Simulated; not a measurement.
# BiKS2, PBE: a self-consistent calculation at fixed positions

Program: an electronic-structure code (development build), plane waves with its own PAW datasets. The cell matches entry 1559617 of the Crystallography Open Database, at 1.034 times its volume per atom.

## Input

Lengths are in Å, energies in eV and positions fractional. Keys for the starting density, mixing and convergence are left out.

```yaml
crystal:
  lattice:
    - [2.087711, 3.616016, 0.0]
    - [-2.087711, 3.616016, 0.0]
    - [0.0, -2.410677, 7.446618]
  atoms:
    - { symbol: Bi, position: [0.0, 0.0, 0.0] }
    - { symbol: K, position: [0.5, 0.5, 0.5] }
    - { symbol: S, position: [0.73773, 0.73773, 0.21319] }
    - { symbol: S, position: [0.26227, 0.26227, 0.78681] }
kpoints:
  mp_grid: { grid: [5, 5, 3], shift: [0.0, 0.0, 0.0] }
magnetization:
  spin_polarized: false
scf:
  occupations: { method: fermi_dirac }
  lower_state_search: "off"
hamiltonian:
  pseudopotentials: { kind: paw }
  xc: pbe
basis:
  ecutwfc: 420
```

## Result

- Free energy: -15741.6914 eV per cell, -3935.4228 eV per atom (its zero depends on the PAW datasets)
- Energy extrapolated to zero smearing: -15741.6913 eV per cell
- Valence electrons: 36
- k-points at the start of the run: 24
- Spin: not polarised

Electrons near each atom are the smooth valence density's integral over a sphere (radii in Å: Bi 1.40, K 1.40, S 1.32). The spheres may overlap, only waves up to 11 Å⁻¹ are summed, and the values aren't ionic charges.

| Atom | Electrons |
|---|---|
| Bi 1 | 12.56 |
| K 2 | 7.84 |
| S 3 | 5.24 |
| S 4 | 5.24 |

Long-wave Fourier components of the smooth valence density, as the integral over the cell of the density times exp(-iG·r), in electrons:

| h k l | d, Å | Re | Im |
|---|---|---|---|
| 0 0 1 | 7.447 | 7.69 | 0.00 |
| 0 0 2 | 3.723 | 8.94 | 0.00 |
| 0 1 0 | 3.570 | 2.84 | 0.00 |
| 1 1 -1 | 3.570 | 2.84 | 0.00 |
| 1 0 0 | 3.570 | 2.84 | 0.00 |
| 0 1 -1 | 3.440 | 8.07 | 0.00 |
| 1 1 0 | 3.440 | 8.07 | 0.00 |
| 1 0 -1 | 3.440 | 8.07 | 0.00 |
| 0 1 1 | 3.035 | 18.2 | 0.00 |
| 1 1 -2 | 3.035 | 18.2 | 0.00 |
| 1 0 1 | 3.035 | 18.2 | 0.00 |
| 0 1 -2 | 2.811 | 0.81 | 0.00 |
| 1 1 1 | 2.811 | 0.81 | 0.00 |
| 1 0 -2 | 2.811 | 0.81 | 0.00 |

This state isn't known to be the ground state.
